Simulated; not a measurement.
# Eu2N2, a composed functional: a self-consistent calculation at fixed positions

Program: an electronic-structure code (development build), plane waves with its own PAW datasets. The cell is a slab in vacuum. It was generated, and needn't be a real material.

## Input

Lengths are in Å, energies in eV and positions fractional. Keys for the starting density, mixing and convergence are left out.

```yaml
crystal:
  lattice:
    - [3.4847, 0.0, 0.0]
    - [0.280357, 3.4547, 0.0]
    - [0.0, 0.0, 19.86428786]
  atoms:
    - { symbol: Eu, position: [0.729411, 0.273184, 0.43555573] }
    - { symbol: Eu, position: [0.229487, 0.776064, 0.57209642] }
    - { symbol: "N", position: [0.236856, 0.742379, 0.42790359] }
    - { symbol: "N", position: [0.716763, 0.330454, 0.56730472] }
kpoints:
  mp_grid: { grid: [5, 5, 1], shift: [0.0, 0.0, 0.0] }
magnetization:
  spin_polarized: false
scf:
  occupations: { method: fermi_dirac }
  lower_state_search: "off"
hamiltonian:
  pseudopotentials: { kind: paw }
  xc:
    exchange: { pbe: { weight: 1.0, kappa: 0.659, mu: 0.2018 } }
    correlation: pbesol
efield:
  axis: 3
  dipole_correction: true
  amplitude: 0.248
basis:
  ecutwfc: 420
```

## Result

- Free energy: -18266.2251 eV per cell, -4566.5563 eV per atom (its zero depends on the PAW datasets)
- Energy extrapolated to zero smearing: -18265.4469 eV per cell
- Valence electrons: 44
- k-points at the start of the run: 13
- Spin: not polarised

Electrons near each atom are the smooth valence density's integral over a sphere (radii in Å: Eu 1.40, N 1.02). The spheres may overlap, only waves up to 11 Å⁻¹ are summed, and the values aren't ionic charges.

| Atom | Electrons |
|---|---|
| Eu 1 | 14.84 |
| Eu 2 | 14.87 |
| N 3 | 4.69 |
| N 4 | 4.74 |

Long-wave Fourier components of the smooth valence density, as its integral over the cell times exp(-iG·r), in electrons:

| h k l | d, Å | Re | Im |
|---|---|---|---|
| 0 0 1 | 19.864 | -39.4 | 0.56 |
| 0 0 2 | 9.932 | 27.1 | -0.78 |
| 0 0 3 | 6.621 | -10.8 | 0.51 |
| 0 0 4 | 4.966 | -5.42 | 0.21 |
| 0 0 5 | 3.973 | 17.7 | -1.14 |
| 1 0 0 | 3.473 | -0.51 | -0.07 |
| 0 1 0 | 3.455 | -1.93 | 0.46 |
| 1 0 1 | 3.421 | 5.93 | 0.46 |
| 1 0 -1 | 3.421 | -4.96 | -0.85 |
| 0 1 1 | 3.404 | -3.79 | 0.50 |
| 0 1 -1 | 3.404 | 7.32 | -0.82 |
| 0 0 6 | 3.311 | -24.2 | 1.97 |
| 1 0 2 | 3.279 | -10.1 | -0.30 |
| 1 0 -2 | 3.279 | 9.26 | 2.04 |

This state isn't known to be the ground state.
